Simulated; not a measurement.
# Nb3Mo3Ge3, a composed functional: a self-consistent calculation at fixed positions

Program: an electronic-structure code (development build), plane waves with its own PAW datasets. The cell is a known structure type with other elements put in, then strained and with its atoms displaced. It was generated, and needn't be a real material.

## Input

Lengths are in Å, energies in eV and positions fractional. Keys for the starting density, mixing and convergence are left out.

```yaml
crystal:
  lattice:
    - [6.713065, -0.020356, -0.024929]
    - [-3.374161, 5.798706, 0.103937]
    - [-0.01384, 0.058642, 3.767326]
  atoms:
    - { symbol: Nb, position: [0.563024, 0.995388, 0.538846] }
    - { symbol: Nb, position: [0.387559, 0.40279, 0.525727] }
    - { symbol: Nb, position: [0.998612, 0.57941, 0.539266] }
    - { symbol: Mo, position: [0.246284, 0.014732, 0.980709] }
    - { symbol: Mo, position: [0.781892, 0.766828, 0.994594] }
    - { symbol: Mo, position: [0.977676, 0.213507, 0.990875] }
    - { symbol: Ge, position: [0.317744, 0.666104, 0.018531] }
    - { symbol: Ge, position: [0.668868, 0.31738, 0.979747] }
    - { symbol: Ge, position: [0.001234, 0.020496, 0.517354] }
kpoints:
  mp_grid: { grid: [2, 2, 3], shift: [0, 0, 0] }
magnetization:
  spin_polarized: false
scf:
  occupations: { method: fermi_dirac }
hamiltonian:
  pseudopotentials: { kind: paw }
  xc:
    exchange: hjs_pbesol
    correlation: pbesol
    exx: { coeff: 0.298, omega: 0.221 }
basis:
  ecutwfc: 420
```

## Result

The hybrid ran on the mesh above. Its free energy and density were then corrected to a 3×3×5 mesh, by adding the change that a PBEsol run showed between the two meshes.

- Free energy: -41113.1071 eV per cell, -4568.1230 eV per atom (its zero depends on the PAW datasets)
- Valence electrons: 123
- k-points at the start of the run: 8
- Spin: not polarised

Electrons near each atom are the smooth valence density's integral over a sphere (radii in Å: Nb 1.40, Mo 1.40, Ge 1.40). The spheres may overlap, only waves up to 11 Å⁻¹ are summed, and the values aren't ionic charges.

| Atom | Electrons |
|---|---|
| Nb 1 | 11.30 |
| Nb 2 | 11.23 |
| Nb 3 | 11.26 |
| Mo 4 | 13.01 |
| Mo 5 | 12.84 |
| Mo 6 | 13.13 |
| Ge 7 | 13.44 |
| Ge 8 | 13.56 |
| Ge 9 | 14.18 |

Long-wave Fourier components of the smooth valence density, as its integral over the cell times exp(-iG·r), in electrons:

| h k l | d, Å | Re | Im |
|---|---|---|---|
| 1 -1 0 | 5.822 | 3.44 | 0.80 |
| 1 0 0 | 5.792 | 8.24 | -1.90 |
| 0 1 0 | 5.786 | 9.20 | -3.78 |
| 0 0 1 | 3.766 | 14.6 | 8.87 |
| 2 -1 0 | 3.356 | 17.5 | 2.75 |
| 1 -2 0 | 3.353 | 14.7 | 0.43 |
| 1 1 0 | 3.336 | 13.2 | 0.11 |
| 0 1 1 | 3.203 | -0.73 | 2.32 |
| 1 -1 -1 | 3.194 | -8.82 | -1.40 |
| 1 0 1 | 3.171 | -5.55 | 3.37 |
| 1 0 -1 | 3.144 | -2.72 | 1.77 |
| 1 -1 1 | 3.131 | -4.02 | -2.44 |
| 0 1 -1 | 3.112 | -5.60 | -0.80 |
| 2 -2 0 | 2.911 | 10.1 | 2.53 |

This state isn't known to be the ground state.
